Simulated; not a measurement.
# Ru2LiO6Ag3Au, PBE: a self-consistent calculation at fixed positions

Program: an electronic-structure code (development build), plane waves with its own PAW datasets. The cell is a crystal's, with a point defect. It was generated, and needn't be a real material.

## Input

Lengths are in Å, energies in eV and positions fractional. Keys for the starting density, mixing and convergence are left out.

```yaml
crystal:
  lattice:
    - [2.791982, 4.669709, 0.055693]
    - [2.689296, -4.610319, -0.108472]
    - [1.917725, -0.094058, -6.636181]
  atoms:
    - { symbol: Ru, position: [0.334125, 0.670204, 0.991754] }
    - { symbol: Ru, position: [0.655268, 0.322356, 0.00254] }
    - { symbol: Li, position: [0.001492, 0.003263, 0.004868] }
    - { symbol: O, position: [0.398418, 0.39259, 0.848139] }
    - { symbol: O, position: [0.599858, 0.601683, 0.156462] }
    - { symbol: O, position: [0.713718, 0.073117, 0.835879] }
    - { symbol: O, position: [0.923354, 0.274579, 0.163244] }
    - { symbol: O, position: [0.284781, 0.925624, 0.161046] }
    - { symbol: O, position: [0.066977, 0.716822, 0.839572] }
    - { symbol: Ag, position: [0.821486, 0.18582, 0.494331] }
    - { symbol: Ag, position: [0.173496, 0.819896, 0.506218] }
    - { symbol: Ag, position: [0.498208, 0.49408, 0.499495] }
    - { symbol: Au, position: [0.157026, 0.149012, 0.27012] }
kpoints:
  mp_grid: { grid: [4, 4, 3], shift: [0.5, 0.5, 0.5] }
magnetization:
  spin_polarized: false
scf:
  occupations: { method: fermi_dirac }
  lower_state_search: "off"
hamiltonian:
  pseudopotentials: { kind: paw }
  xc: pbe
basis:
  ecutwfc: 420
```

## Result

- Free energy: -51274.5709 eV per cell, -3944.1978 eV per atom (its zero depends on the PAW datasets)
- Energy extrapolated to zero smearing: -51274.3967 eV per cell
- Valence electrons: 147
- k-points at the start of the run: 24
- Spin: not polarised

Electrons near each atom are the smooth valence density's integral over a sphere (radii in Å: Ru 1.40, Li 1.40, O 0.95, Ag 1.40, Au 1.40). The spheres may overlap, only waves up to 11 Å⁻¹ are summed, and the values aren't ionic charges.

| Atom | Electrons |
|---|---|
| Ru 1 | 15.40 |
| Ru 2 | 15.46 |
| Li 3 | 3.52 |
| O 4 | 5.62 |
| O 5 | 5.62 |
| O 6 | 5.58 |
| O 7 | 5.78 |
| O 8 | 5.79 |
| O 9 | 5.59 |
| Ag 10 | 18.19 |
| Ag 11 | 18.33 |
| Ag 12 | 17.95 |
| Au 13 | 19.03 |

Long-wave Fourier components of the smooth valence density, as its integral over the cell times exp(-iG·r), in electrons:

| h k l | d, Å | Re | Im |
|---|---|---|---|
| 0 0 1 | 6.614 | -4.78 | -16.4 |
| 1 -1 0 | 4.637 | -1.65 | -2.12 |
| 1 0 0 | 4.630 | -5.63 | -12.8 |
| 0 1 0 | 4.509 | -3.83 | -13.4 |
| 1 0 1 | 4.300 | -21.3 | -7.04 |
| 0 1 1 | 4.290 | -21.0 | -6.83 |
| 1 -1 -1 | 3.861 | -8.12 | 15.0 |
| 1 -1 1 | 3.736 | -8.04 | -13.2 |
| 1 0 -1 | 3.432 | -0.87 | 8.04 |
| 0 1 -1 | 3.338 | 4.32 | 9.33 |
| 0 0 2 | 3.307 | 38.9 | 4.06 |
| 0 1 2 | 3.083 | -12.8 | 9.33 |
| 1 0 2 | 3.053 | -13.5 | 9.97 |
| 1 -1 -2 | 2.739 | -17.0 | -3.04 |

This state isn't known to be the ground state.
